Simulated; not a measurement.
# C2O6Li4, PBE: a self-consistent calculation at fixed positions

Program: an electronic-structure code (development build), plane waves with its own PAW datasets. The cell is strained, with displaced atoms. It was generated, and needn't be a real material.

## Input

Lengths are in Å, energies in eV and positions fractional. Keys for the starting density, mixing and convergence are left out.

```yaml
crystal:
  lattice:
    - [2.27994, 3.950244, -0.000244]
    - [-2.282539, 3.951744, 0.005692]
    - [-0.006827, 0.003617, 5.233003]
  atoms:
    - { symbol: C, position: [0.994122, 0.00758, 0.25145] }
    - { symbol: C, position: [0.996065, 0.007254, 0.767824] }
    - { symbol: O, position: [0.298794, 0.704444, 0.244595] }
    - { symbol: O, position: [0.283092, 0.011143, 0.754073] }
    - { symbol: O, position: [0.99306, 0.295087, 0.260497] }
    - { symbol: O, position: [0.700476, 0.304134, 0.748851] }
    - { symbol: O, position: [0.711623, 0.005079, 0.265329] }
    - { symbol: O, position: [0.995262, 0.719745, 0.743621] }
    - { symbol: Li, position: [0.340174, 0.324334, 0.997016] }
    - { symbol: Li, position: [0.669991, 0.649962, 0.507182] }
    - { symbol: Li, position: [0.67349, 0.656745, 0.002248] }
    - { symbol: Li, position: [0.326607, 0.336594, 0.50477] }
kpoints:
  mp_grid: { grid: [5, 5, 4], shift: [0.0, 0.5, 0.5] }
magnetization:
  spin_polarized: false
scf:
  occupations: { method: cold, width: 0.041 }
  lower_state_search: "off"
hamiltonian:
  pseudopotentials: { kind: paw }
  xc: pbe
basis:
  ecutwfc: 420
```

## Result

- Free energy: -4731.9263 eV per cell, -394.3272 eV per atom (its zero depends on the PAW datasets)
- Energy extrapolated to zero smearing: -4731.9263 eV per cell
- Valence electrons: 56
- k-points at the start of the run: 50
- Spin: not polarised

Electrons near each atom are the smooth valence density's integral over a sphere (radii in Å: C 1.06, O 0.95, Li 1.40). The spheres may overlap, only waves up to 11 Å⁻¹ are summed, and the values aren't ionic charges.

| Atom | Electrons |
|---|---|
| C 1 | 5.51 |
| C 2 | 5.48 |
| O 3 | 5.86 |
| O 4 | 5.95 |
| O 5 | 5.96 |
| O 6 | 5.92 |
| O 7 | 5.97 |
| O 8 | 5.94 |
| Li 9 | 3.40 |
| Li 10 | 3.53 |
| Li 11 | 3.41 |
| Li 12 | 3.48 |

Long-wave Fourier components of the smooth valence density, as its integral over the cell times exp(-iG·r), in electrons:

| h k l | d, Å | Re | Im |
|---|---|---|---|
| 0 0 1 | 5.233 | -0.52 | 0.19 |
| 0 1 0 | 3.952 | 5.18 | -0.78 |
| 1 1 0 | 3.951 | 6.37 | -0.37 |
| 1 0 0 | 3.950 | 5.70 | 0.54 |
| 0 1 1 | 3.158 | 0.21 | 0.37 |
| 1 1 1 | 3.155 | 0.40 | -0.70 |
| 1 0 -1 | 3.155 | -0.64 | -0.70 |
| 1 1 -1 | 3.151 | 0.42 | -0.07 |
| 1 0 1 | 3.150 | -0.06 | -0.62 |
| 0 1 -1 | 3.149 | 0.12 | 0.18 |
| 0 0 2 | 2.616 | -20.8 | 1.04 |
| 1 2 0 | 2.282 | -1.30 | 1.02 |
| 1 -1 0 | 2.281 | 0.20 | -0.63 |
| 2 1 0 | 2.280 | -0.91 | 0.30 |

This state isn't known to be the ground state.
